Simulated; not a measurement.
# Gd2H4Tl2F2, a composed functional: a self-consistent calculation at fixed positions

Program: an electronic-structure code (development build), plane waves with its own PAW datasets. The cell is a stack of two films. It was generated, and needn't be a real material.

## Input

Lengths are in Å, energies in eV and positions fractional. Keys for the starting density, mixing and convergence are left out.

```yaml
crystal:
  lattice:
    - [3.754927, 0.124191, 0.064966]
    - [1.617338, -3.180599, 0.02434]
    - [0.218302, 0.021518, 12.771857]
  atoms:
    - { symbol: Gd, position: [0.36205, 0.616218, 0.106041], spin: 7.0 }
    - { symbol: Gd, position: [0.664683, 0.947287, 0.335804], spin: 7.0 }
    - { symbol: H, position: [0.664681, 0.926396, 0.163006] }
    - { symbol: H, position: [0.002165, 0.302201, 0.389797] }
    - { symbol: H, position: [0.015331, 0.303841, 0.051508] }
    - { symbol: H, position: [0.333847, 0.61692, 0.282179] }
    - { symbol: Tl, position: [0.6759, 0.069404, 0.654992] }
    - { symbol: Tl, position: [0.166828, 0.345145, 0.900849] }
    - { symbol: F, position: [0.977542, 0.395528, 0.518083] }
    - { symbol: F, position: [0.394769, 0.716127, 0.777003] }
kpoints:
  mp_grid: { grid: [5, 6, 2], shift: [0.0, 0.5, 0.0] }
magnetization:
  spin_polarized: true
scf:
  occupations: { method: fermi_dirac, width: 0.1144 }
hamiltonian:
  pseudopotentials: { kind: paw }
  xc: { exchange: { rpbe: 0.85, pbe: 0.15 }, correlation: vwn5 }
basis:
  ecutwfc: 420
```

## Result

- Free energy: -43646.7220 eV per cell, -4364.6722 eV per atom (its zero depends on the PAW datasets)
- Energy extrapolated to zero smearing: -43646.6195 eV per cell
- Valence electrons: 80
- k-points at the start of the run: 30
- Spin: collinear
- Total spin moment of the cell: about 14.1 μB

Electrons near each atom are the smooth valence density's integral over a sphere (radii in Å: Gd 1.40, H 0.66, Tl 1.40, F 0.96). The spheres may overlap, only waves up to 11 Å⁻¹ are summed, and the values aren't ionic charges. The spin moments are the program's own, from other spheres that don't overlap.

| Atom | Electrons | Spin moment, μB |
|---|---|---|
| Gd 1 | 15.83 | 6.56 |
| Gd 2 | 15.72 | 6.63 |
| H 3 | 0.75 | 0.00 |
| H 4 | 0.70 | -0.01 |
| H 5 | 0.74 | -0.01 |
| H 6 | 0.74 | 0.00 |
| Tl 7 | 11.21 | 0.00 |
| Tl 8 | 11.33 | 0.00 |
| F 9 | 6.68 | 0.00 |
| F 10 | 6.72 | 0.00 |

Long-wave Fourier components of the smooth valence density, as its integral over the cell times exp(-iG·r), in electrons:

| h k l | d, Å | Re | Im |
|---|---|---|---|
| 0 0 1 | 12.766 | 2.61 | -3.11 |
| 0 0 2 | 6.383 | -4.40 | -0.66 |
| 0 0 3 | 4.255 | 5.62 | -5.87 |
| 1 0 0 | 3.402 | -10.9 | -1.51 |
| 1 0 1 | 3.314 | 0.14 | -17.0 |
| 1 0 -1 | 3.261 | -8.74 | -26.5 |
| 0 1 0 | 3.232 | -1.41 | 3.07 |
| 0 0 4 | 3.192 | -18.0 | -11.4 |
| 0 1 -1 | 3.135 | -22.4 | 7.24 |
| 0 1 1 | 3.132 | -5.42 | 2.90 |
| 1 1 0 | 3.085 | -5.05 | 7.58 |
| 1 0 2 | 3.043 | 12.1 | -0.24 |
| 1 1 1 | 3.017 | 15.1 | -2.28 |
| 1 1 -1 | 2.980 | 6.24 | -2.47 |

This state isn't known to be the ground state.
